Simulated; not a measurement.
# EuNiO3, r2SCAN with spin-orbit coupling: a self-consistent calculation at fixed positions

Program: an electronic-structure code (development build), plane waves with its own PAW datasets. The cell is a known structure type with other elements put in, at an estimated volume. It was generated, and needn't be a real material.

## Input

Lengths are in Å, energies in eV and positions fractional. Keys for the starting density, mixing and convergence are left out.

```yaml
crystal:
  lattice:
    - [3.983483, 0.0, 0.0]
    - [0.0, 3.983483, 0.0]
    - [0.0, 0.0, 3.983483]
  atoms:
    - { symbol: Eu, position: [0.5, 0.5, 0.5], spin: 7, spin_axis: [0.13599, -0.68434, -0.71637] }
    - { symbol: Ni, position: [0.0, 0.0, 0.0], spin: 2, spin_axis: [0.13599, -0.68434, -0.71637] }
    - { symbol: O, position: [0.5, 0.0, 0.0] }
    - { symbol: O, position: [0.0, 0.5, 0.0] }
    - { symbol: O, position: [0.0, 0.0, 0.5] }
kpoints:
  mp_grid: { grid: [5, 5, 5], shift: [0.5, 0.5, 0.5] }
magnetization:
  noncollinear: true
  spin_orbit: true
scf:
  occupations: { method: fermi_dirac }
hamiltonian:
  pseudopotentials: { kind: paw_fr }
  xc: r2scan
basis:
  ecutwfc: 500
```

## Result

- Free energy: -16313.4007 eV per cell, -3262.6801 eV per atom (its zero depends on the PAW datasets)
- Energy extrapolated to zero smearing: -16313.3252 eV per cell
- Valence electrons: 53
- k-points at the start of the run: 63
- Spin: spinor wavefunctions
- Total spin moment of the cell: about (0.9, -4.8, -5.0) μB

Electrons near each atom are the smooth valence density's integral over a sphere (radii in Å: Eu 1.40, Ni 1.38, O 0.95). The spheres may overlap, only waves up to 11 Å⁻¹ are summed, and the values aren't ionic charges. The spin moments are the program's own, under a smooth weight round each atom that overlaps its neighbours', so an atom can show some of a neighbour's spin and they needn't add up to the total.

| Atom | Electrons | Spin moment (x, y, z), μB |
|---|---|---|
| Eu 1 | 14.46 | 0.83, -4.17, -4.37 |
| Ni 2 | 17.93 | 0.14, -0.68, -0.71 |
| O 3 | 5.62 | -0.01, 0.06, 0.06 |
| O 4 | 5.62 | -0.01, 0.06, 0.06 |
| O 5 | 5.62 | -0.01, 0.06, 0.06 |

Long-wave Fourier components of the smooth valence density, as its integral over the cell times exp(-iG·r), in electrons:

| h k l | d, Å | Re | Im |
|---|---|---|---|
| 0 0 1 | 3.983 | 8.30 | 0.00 |
| 0 1 0 | 3.983 | 8.30 | 0.00 |
| 1 0 0 | 3.983 | 8.30 | 0.00 |
| 0 1 1 | 2.817 | 17.7 | 0.00 |
| 0 1 -1 | 2.817 | 17.7 | 0.00 |
| 1 0 1 | 2.817 | 17.7 | 0.00 |
| 1 0 -1 | 2.817 | 17.7 | 0.00 |
| 1 1 0 | 2.817 | 17.7 | 0.00 |
| 1 -1 0 | 2.817 | 17.7 | 0.00 |
| 1 1 1 | 2.300 | -6.44 | 0.00 |
| 1 1 -1 | 2.300 | -6.44 | 0.00 |
| 1 -1 1 | 2.300 | -6.44 | 0.00 |
| 1 -1 -1 | 2.300 | -6.43 | 0.00 |
| 0 0 2 | 1.992 | 25.2 | 0.00 |

This state isn't known to be the ground state.
